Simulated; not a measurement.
# ScNi4Sn, r2SCAN with spin-orbit coupling: a self-consistent calculation at fixed positions

Program: an electronic-structure code (development build), plane waves with its own PAW datasets. The cell is strained, with displaced atoms. It was generated, and needn't be a real material.

## Input

Lengths are in Å, energies in eV and positions fractional. Keys for the starting density, mixing and convergence are left out.

```yaml
crystal:
  lattice:
    - [0.035105, 3.510707, 3.475744]
    - [3.427264, 0.013036, 3.497814]
    - [3.381642, 3.487155, 0.058657]
  atoms:
    - { symbol: Sc, position: [0.969409, 0.028448, 0.044506] }
    - { symbol: Ni, position: [0.621421, 0.549539, 0.594344], spin: 2, spin_axis: [0.69611, 0.71783, 0.01207] }
    - { symbol: Ni, position: [0.209975, 0.492479, 0.594076], spin: 2, spin_axis: [0.69611, 0.71783, 0.01207] }
    - { symbol: Ni, position: [0.591661, 0.645551, 0.16535], spin: 2, spin_axis: [0.69611, 0.71783, 0.01207] }
    - { symbol: Ni, position: [0.672852, 0.034386, 0.599899], spin: 2, spin_axis: [0.69611, 0.71783, 0.01207] }
    - { symbol: Sn, position: [0.251029, 0.182246, 0.302802] }
kpoints:
  mp_grid: { grid: [5, 5, 5], shift: [0.5, 0.0, 0.0] }
magnetization:
  noncollinear: true
  spin_orbit: true
scf:
  occupations: { method: fermi_dirac }
hamiltonian:
  pseudopotentials: { kind: paw_fr }
  xc: r2scan
basis:
  ecutwfc: 500
```

## Result

- Free energy: -31542.7085 eV per cell, -5257.1181 eV per atom (its zero depends on the PAW datasets)
- Energy extrapolated to zero smearing: -31542.6230 eV per cell
- Valence electrons: 97
- k-points at the start of the run: 125
- Spin: spinor wavefunctions, with every site's spin moment under 0.01 μB

Electrons near each atom are the smooth valence density's integral over a sphere (radii in Å: Sc 1.40, Ni 1.38, Sn 1.40). The spheres may overlap, only waves up to 11 Å⁻¹ are summed, and the values aren't ionic charges.

| Atom | Electrons |
|---|---|
| Sc 1 | 9.78 |
| Ni 2 | 18.33 |
| Ni 3 | 18.36 |
| Ni 4 | 18.51 |
| Ni 5 | 18.09 |
| Sn 6 | 12.54 |

Long-wave Fourier components of the smooth valence density, as its integral over the cell times exp(-iG·r), in electrons:

| h k l | d, Å | Re | Im |
|---|---|---|---|
| 1 1 1 | 4.019 | -14.2 | -14.7 |
| 0 1 0 | 3.999 | -12.4 | 2.25 |
| 1 0 0 | 3.963 | -19.6 | 9.09 |
| 0 0 1 | 3.928 | -25.7 | 1.27 |
| 1 0 1 | 3.492 | 4.95 | 2.07 |
| 1 1 0 | 3.457 | -1.35 | -3.00 |
| 0 1 1 | 3.386 | 14.3 | 1.38 |
| 2 1 1 | 2.470 | 14.8 | -5.39 |
| 1 2 1 | 2.448 | 13.6 | -12.2 |
| 0 1 -1 | 2.444 | 8.17 | 9.40 |
| 1 -1 0 | 2.435 | 22.9 | 19.0 |
| 1 1 2 | 2.427 | 11.5 | 5.80 |
| 1 0 -1 | 2.391 | 13.5 | -0.40 |
| 2 1 2 | 2.107 | 18.7 | -16.0 |

This state isn't known to be the ground state.
